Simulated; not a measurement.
# HoTiO3, r2SCAN: a self-consistent calculation at fixed positions

Program: an electronic-structure code (development build), plane waves with its own PAW datasets. The cell is a known structure type with other elements put in, then strained and with its atoms displaced. It was generated, and needn't be a real material.

## Input

Lengths are in Å, energies in eV and positions fractional. Keys for the starting density, mixing and convergence are left out.

```yaml
crystal:
  lattice:
    - [3.674912, 0.032292, 0.034484]
    - [0.032292, 3.777524, 0.063541]
    - [0.034484, 0.063541, 3.682621]
  atoms:
    - { symbol: Ho, position: [0.9905, 0.004414, 0.008195] }
    - { symbol: Ti, position: [0.510352, 0.498859, 0.497653] }
    - { symbol: O, position: [0.992585, 0.487476, 0.48987] }
    - { symbol: O, position: [0.500737, 0.010378, 0.491451] }
    - { symbol: O, position: [0.50307, 0.498394, 0.988179] }
kpoints:
  mp_grid: { grid: [5, 5, 5], shift: [0.0, 0.0, 0.5] }
magnetization:
  spin_polarized: false
scf:
  occupations: { method: fermi_dirac, width: 0.1153 }
  lower_state_search: standard
hamiltonian:
  pseudopotentials: { kind: paw }
  xc: r2scan
basis:
  ecutwfc: 500
```

## Result

- Free energy: -15546.6713 eV per cell, -3109.3343 eV per atom (its zero depends on the PAW datasets)
- Energy extrapolated to zero smearing: -15546.4270 eV per cell
- Valence electrons: 51
- k-points at the start of the run: 63
- Spin: not polarised

Electrons near each atom are the smooth valence density's integral over a sphere (radii in Å: Ho 1.40, Ti 1.40, O 0.95). The spheres may overlap, only waves up to 11 Å⁻¹ are summed, and the values aren't ionic charges.

| Atom | Electrons |
|---|---|
| Ho 1 | 18.94 |
| Ti 2 | 13.32 |
| O 3 | 5.92 |
| O 4 | 5.88 |
| O 5 | 5.91 |

Long-wave Fourier components of the smooth valence density, as its integral over the cell times exp(-iG·r), in electrons:

| h k l | d, Å | Re | Im |
|---|---|---|---|
| 0 1 0 | 3.776 | 2.01 | -1.28 |
| 0 0 1 | 3.681 | 1.98 | -1.13 |
| 1 0 0 | 3.674 | 1.97 | 1.82 |
| 0 1 1 | 2.681 | 14.9 | -0.56 |
| 1 1 0 | 2.655 | 14.9 | -0.25 |
| 1 0 1 | 2.624 | 14.7 | -0.72 |
| 1 -1 0 | 2.611 | 14.6 | 0.36 |
| 0 1 -1 | 2.592 | 14.6 | 1.06 |
| 1 0 -1 | 2.577 | 14.4 | 1.06 |
| 1 1 1 | 2.192 | 15.5 | 0.86 |
| 1 -1 -1 | 2.140 | 15.0 | 1.22 |
| 1 -1 1 | 2.119 | 14.9 | 1.31 |
| 1 1 -1 | 2.117 | 14.9 | 0.73 |
| 0 2 0 | 1.888 | 21.7 | -0.29 |

This state isn't known to be the ground state.
